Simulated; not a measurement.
# SmO6Ba2Re, PBE: a self-consistent calculation at fixed positions

Program: an electronic-structure code (development build), plane waves with its own PAW datasets. The cell matches entry 1534221 of the Crystallography Open Database, at 1.043 times its volume per atom.

## Input

Lengths are in Å, energies in eV and positions fractional. Keys for the starting density, mixing and convergence are left out.

```yaml
crystal:
  lattice:
    - [0.0, 4.289168, 4.289168]
    - [4.289168, 0.0, 4.289168]
    - [4.289168, 4.289168, 0.0]
  atoms:
    - { symbol: Sm, position: [0.5, 0.5, 0.5] }
    - { symbol: O, position: [0.75, 0.25, 0.25] }
    - { symbol: O, position: [0.25, 0.75, 0.25] }
    - { symbol: O, position: [0.25, 0.75, 0.75] }
    - { symbol: O, position: [0.75, 0.25, 0.75] }
    - { symbol: O, position: [0.25, 0.25, 0.75] }
    - { symbol: O, position: [0.75, 0.75, 0.25] }
    - { symbol: Ba, position: [0.25, 0.25, 0.25] }
    - { symbol: Ba, position: [0.75, 0.75, 0.75] }
    - { symbol: Re, position: [0.0, 0.0, 0.0] }
kpoints:
  mp_grid: { grid: [4, 4, 4], shift: [0.0, 0.0, 0.0] }
magnetization:
  spin_polarized: false
scf:
  occupations: { method: fermi_dirac }
  lower_state_search: "off"
hamiltonian:
  pseudopotentials: { kind: paw }
  xc: pbe
basis:
  ecutwfc: 420
```

## Result

- Free energy: -34421.2581 eV per cell, -3442.1258 eV per atom (its zero depends on the PAW datasets)
- Energy extrapolated to zero smearing: -34420.9270 eV per cell
- Valence electrons: 87
- k-points at the start of the run: 8
- Spin: not polarised

Electrons near each atom are the smooth valence density's integral over a sphere (radii in Å: Sm 1.40, O 0.95, Ba 1.40, Re 1.40). The spheres may overlap, only waves up to 11 Å⁻¹ are summed, and the values aren't ionic charges.

| Atom | Electrons |
|---|---|
| Sm 1 | 14.28 |
| O 2 | 5.63 |
| O 3 | 5.63 |
| O 4 | 5.63 |
| O 5 | 5.63 |
| O 6 | 5.63 |
| O 7 | 5.63 |
| Ba 8 | 7.33 |
| Ba 9 | 7.33 |
| Re 10 | 13.42 |

Long-wave Fourier components of the smooth valence density, as its integral over the cell times exp(-iG·r), in electrons:

| h k l | d, Å | Re | Im |
|---|---|---|---|
| 0 0 1 | 4.953 | -0.74 | 0.00 |
| 0 1 0 | 4.953 | -0.74 | 0.00 |
| 1 0 0 | 4.953 | -0.74 | 0.00 |
| 1 1 1 | 4.953 | -0.74 | 0.00 |
| 0 1 1 | 4.289 | 21.5 | 0.00 |
| 1 0 1 | 4.289 | 21.5 | 0.00 |
| 1 1 0 | 4.289 | 21.5 | 0.00 |
| 0 1 -1 | 3.033 | 14.8 | 0.00 |
| 1 0 -1 | 3.033 | 14.8 | 0.00 |
| 1 1 2 | 3.033 | 14.8 | 0.00 |
| 1 -1 0 | 3.033 | 14.8 | 0.00 |
| 1 2 1 | 3.033 | 14.8 | 0.00 |
| 2 1 1 | 3.033 | 14.8 | 0.00 |
| 0 1 2 | 2.587 | -0.55 | 0.00 |

This state isn't known to be the ground state.
